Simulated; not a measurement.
# B24, a composed functional: a self-consistent calculation at fixed positions

Program: an electronic-structure code (development build), plane waves with its own PAW datasets. The cell is a slab in vacuum. It was generated, and needn't be a real material.

## Input

Lengths are in Å, energies in eV and positions fractional. Keys for the starting density, mixing and convergence are left out.

```yaml
crystal:
  lattice:
    - [4.913555, 0.0, 0.0]
    - [-0.229052, 5.002528, 0.0]
    - [0.0, 0.0, 19.073139]
  atoms:
    - { symbol: B, position: [0.482493, 0.463616, 0.049852] }
    - { symbol: B, position: [0.963852, 0.934967, 0.232092] }
    - { symbol: B, position: [0.2921, 0.626383, 0.113236] }
    - { symbol: B, position: [0.788474, 0.105047, 0.297018] }
    - { symbol: B, position: [0.128425, 0.456233, 0.051929] }
    - { symbol: B, position: [0.621162, 0.936758, 0.232453] }
    - { symbol: B, position: [0.120272, 0.125711, 0.174182] }
    - { symbol: B, position: [0.605211, 0.605692, 0.352199] }
    - { symbol: B, position: [0.469379, 0.124095, 0.170409] }
    - { symbol: B, position: [0.953089, 0.617015, 0.353461] }
    - { symbol: B, position: [0.305266, 0.9627, 0.108342] }
    - { symbol: B, position: [0.788214, 0.441196, 0.288376] }
    - { symbol: B, position: [0.598743, 0.157263, 0.084152] }
    - { symbol: B, position: [0.085935, 0.620925, 0.267288] }
    - { symbol: B, position: [0.803006, 0.956215, 0.009938] }
    - { symbol: B, position: [0.294841, 0.433579, 0.192339] }
    - { symbol: B, position: [0.004206, 0.148815, 0.084777] }
    - { symbol: B, position: [0.493068, 0.637052, 0.266031] }
    - { symbol: B, position: [0.00287, 0.438278, 0.137862] }
    - { symbol: B, position: [0.496441, 0.923884, 0.318359] }
    - { symbol: B, position: [0.583806, 0.435404, 0.137252] }
    - { symbol: B, position: [0.083519, 0.92104, 0.318665] }
    - { symbol: B, position: [0.304726, 0.156787, 0.030347] }
    - { symbol: B, position: [0.790825, 0.632213, 0.213148] }
kpoints:
  mp_grid: { grid: [4, 4, 1], shift: [0.5, 0.5, 0.0] }
magnetization:
  spin_polarized: false
scf:
  occupations: { method: fermi_dirac }
  lower_state_search: "off"
hamiltonian:
  pseudopotentials: { kind: paw }
  xc: { exchange: rpw86, correlation: lda }
basis:
  ecutwfc: 420
```

## Result

- Free energy: -3887.0396 eV per cell, -161.9600 eV per atom (its zero depends on the PAW datasets)
- Energy extrapolated to zero smearing: -3886.9525 eV per cell
- Valence electrons: 72
- k-points at the start of the run: 8
- Spin: not polarised

Electrons near each atom are the smooth valence density's integral over a sphere (radii in Å: B 1.15). The spheres may overlap, only waves up to 11 Å⁻¹ are summed, and the values aren't ionic charges.

| Atom | Electrons |
|---|---|
| B 1 | 3.31 |
| B 2 | 3.85 |
| B 3 | 3.83 |
| B 4 | 3.56 |
| B 5 | 3.41 |
| B 6 | 3.85 |
| B 7 | 3.75 |
| B 8 | 3.07 |
| B 9 | 3.82 |
| B 10 | 3.14 |
| B 11 | 3.78 |
| B 12 | 3.82 |
| B 13 | 3.53 |
| B 14 | 3.45 |
| B 15 | 2.22 |
| B 16 | 3.47 |
| B 17 | 3.48 |
| B 18 | 3.56 |
| B 19 | 3.47 |
| B 20 | 3.24 |
| B 21 | 3.54 |
| B 22 | 3.19 |
| B 23 | 3.18 |
| B 24 | 3.53 |

Long-wave Fourier components of the smooth valence density, as its integral over the cell times exp(-iG·r), in electrons:

| h k l | d, Å | Re | Im |
|---|---|---|---|
| 0 0 1 | 19.073 | 21.7 | -51.9 |
| 0 0 2 | 9.537 | -15.9 | -15.7 |
| 0 0 3 | 6.358 | 4.56 | -1.53 |
| 0 1 0 | 5.003 | -0.57 | -0.12 |
| 1 0 0 | 4.908 | -0.62 | 0.25 |
| 0 1 1 | 4.839 | 3.23 | -7.33 |
| 0 1 -1 | 4.839 | -1.83 | -9.47 |
| 0 0 4 | 4.768 | -0.10 | -12.3 |
| 1 0 1 | 4.753 | -0.16 | -6.08 |
| 1 0 -1 | 4.753 | -3.62 | -5.96 |
| 0 1 2 | 4.430 | -9.17 | -5.93 |
| 0 1 -2 | 4.430 | 9.91 | -7.55 |
| 1 0 2 | 4.364 | -9.48 | -2.65 |
| 1 0 -2 | 4.364 | 6.59 | -7.30 |

This state isn't known to be the ground state.
